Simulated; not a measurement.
# CH3F, a composed functional: a self-consistent calculation at fixed positions

Program: an electronic-structure code (development build), plane waves with its own PAW datasets. The system is an isolated atom, molecule or cluster in a periodic box.

## Input

Lengths are in Å, energies in eV and positions fractional. Keys for the starting density, mixing and convergence are left out.

```yaml
crystal:
  lattice:
    - [9.260692, 0.0, 0.0]
    - [0.0, 9.386956, 0.0]
    - [0.0, 0.0, 9.902991]
  atoms:
    - { symbol: C, position: [0.496402642, 0.486641077, 0.514696017] }
    - { symbol: H, position: [0.544037192, 0.582933466, 0.537891988] }
    - { symbol: H, position: [0.577247008, 0.417066534, 0.517227949] }
    - { symbol: F, position: [0.430710587, 0.481782837, 0.395333587] }
    - { symbol: H, position: [0.422752992, 0.485800768, 0.604666413] }
kpoints:
  mp_grid: { grid: [1, 1, 1], shift: [0.0, 0.0, 0.0] }
magnetization:
  spin_polarized: false
scf:
  occupations: { method: fixed }
  lower_state_search: "off"
hamiltonian:
  pseudopotentials: { kind: paw }
  xc: { exchange: r2scan, correlation: pbe }
basis:
  ecutwfc: 500
```

## Result

- Free energy: -1109.1426 eV per cell, -221.8285 eV per atom (its zero depends on the PAW datasets)
- Valence electrons: 14
- k-points at the start of the run: 1
- Spin: not polarised

Electrons near each atom are the smooth valence density's integral over a sphere (radii in Å: C 1.06, H 0.66, F 0.96). The spheres may overlap, only waves up to 11 Å⁻¹ are summed, and the values aren't ionic charges.

| Atom | Electrons |
|---|---|
| C 1 | 5.17 |
| H 2 | 0.98 |
| H 3 | 1.03 |
| F 4 | 6.92 |
| H 5 | 0.86 |

Long-wave Fourier components of the smooth valence density, as its integral over the cell times exp(-iG·r), in electrons:

| h k l | d, Å | Re | Im |
|---|---|---|---|
| 0 0 1 | 9.903 | -11.8 | -3.05 |
| 0 1 0 | 9.387 | -13.1 | -1.20 |
| 1 0 0 | 9.261 | -12.5 | -2.79 |
| 0 1 1 | 6.813 | 10.6 | 3.98 |
| 0 1 -1 | 6.813 | 11.5 | -2.01 |
| 1 0 1 | 6.764 | 9.00 | 4.69 |
| 1 0 -1 | 6.764 | 12.2 | -0.63 |
| 1 1 0 | 6.593 | 11.5 | 3.80 |
| 1 -1 0 | 6.593 | 12.1 | 1.72 |
| 1 1 1 | 5.488 | -7.80 | -5.33 |
| 1 1 -1 | 5.488 | -11.7 | -0.44 |
| 1 -1 1 | 5.488 | -9.00 | -3.95 |
| 1 -1 -1 | 5.488 | -11.3 | 1.60 |
| 0 0 2 | 4.952 | 6.53 | 4.25 |

This state isn't known to be the ground state.
